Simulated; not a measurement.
# Mg3Au3C3, r2SCANh: a self-consistent calculation at fixed positions

Program: an electronic-structure code (development build), plane waves with its own PAW datasets. The cell is a known structure type with other elements put in, at an estimated volume. It was generated, and needn't be a real material.

## Input

Lengths are in Å, energies in eV and positions fractional. Keys for the starting density, mixing and convergence are left out.

```yaml
crystal:
  lattice:
    - [3.221549, 5.579886, 0.0]
    - [-3.221549, 5.579886, 0.0]
    - [0.0, 0.0, 3.515973]
  atoms:
    - { symbol: Mg, position: [0.754, 0.246, 0.5] }
    - { symbol: Mg, position: [0.246, 0.0, 0.5] }
    - { symbol: Mg, position: [0.0, 0.754, 0.5] }
    - { symbol: Au, position: [0.0, 0.0, 0.0] }
    - { symbol: Au, position: [0.3333, 0.3334, 0.5] }
    - { symbol: Au, position: [0.6667, 0.6666, 0.5] }
    - { symbol: C, position: [0.4125, 0.5875, 0.0] }
    - { symbol: C, position: [0.5875, 0.0, 0.0] }
    - { symbol: C, position: [0.0, 0.4125, 0.0] }
kpoints:
  mp_grid: { grid: [2, 2, 3], shift: [0, 0, 0] }
magnetization:
  spin_polarized: false
scf:
  occupations: { method: fermi_dirac }
hamiltonian:
  pseudopotentials: { kind: paw }
  xc: r2scanh
basis:
  ecutwfc: 500
```

## Result

The hybrid ran on the mesh above. Its free energy and density were then corrected to a 3×3×5 mesh, by adding the change that an r2SCAN run showed between the two meshes.

- Free energy: -46005.6862 eV per cell, -5111.7429 eV per atom (its zero depends on the PAW datasets)
- Valence electrons: 99
- k-points at the start of the run: 6
- Spin: not polarised

Electrons near each atom are the smooth valence density's integral over a sphere (radii in Å: Mg 1.40, Au 1.40, C 1.06). The spheres may overlap, only waves up to 11 Å⁻¹ are summed, and the values aren't ionic charges.

| Atom | Electrons |
|---|---|
| Mg 1 | 9.63 |
| Mg 2 | 9.63 |
| Mg 3 | 9.63 |
| Au 4 | 18.40 |
| Au 5 | 17.92 |
| Au 6 | 17.92 |
| C 7 | 3.19 |
| C 8 | 3.19 |
| C 9 | 3.19 |

Long-wave Fourier components of the smooth valence density, as its integral over the cell times exp(-iG·r), in electrons:

| h k l | d, Å | Re | Im |
|---|---|---|---|
| 0 1 0 | 5.580 | 6.82 | 0.00 |
| 1 1 0 | 5.580 | 6.84 | 0.00 |
| 1 0 0 | 5.580 | 6.84 | 0.00 |
| 0 0 1 | 3.516 | -28.1 | 0.00 |
| 1 2 0 | 3.221 | 27.4 | -9.55 |
| 1 -1 0 | 3.221 | 27.4 | -9.55 |
| 2 1 0 | 3.221 | 27.4 | 9.55 |
| 0 1 1 | 2.975 | 14.2 | 0.00 |
| 0 1 -1 | 2.975 | 14.2 | 0.00 |
| 1 0 1 | 2.975 | 14.2 | 0.00 |
| 1 0 -1 | 2.975 | 14.2 | 0.00 |
| 1 1 1 | 2.975 | 14.2 | 0.00 |
| 1 1 -1 | 2.975 | 14.2 | 0.00 |
| 0 2 0 | 2.790 | -2.79 | 0.00 |

This state isn't known to be the ground state.
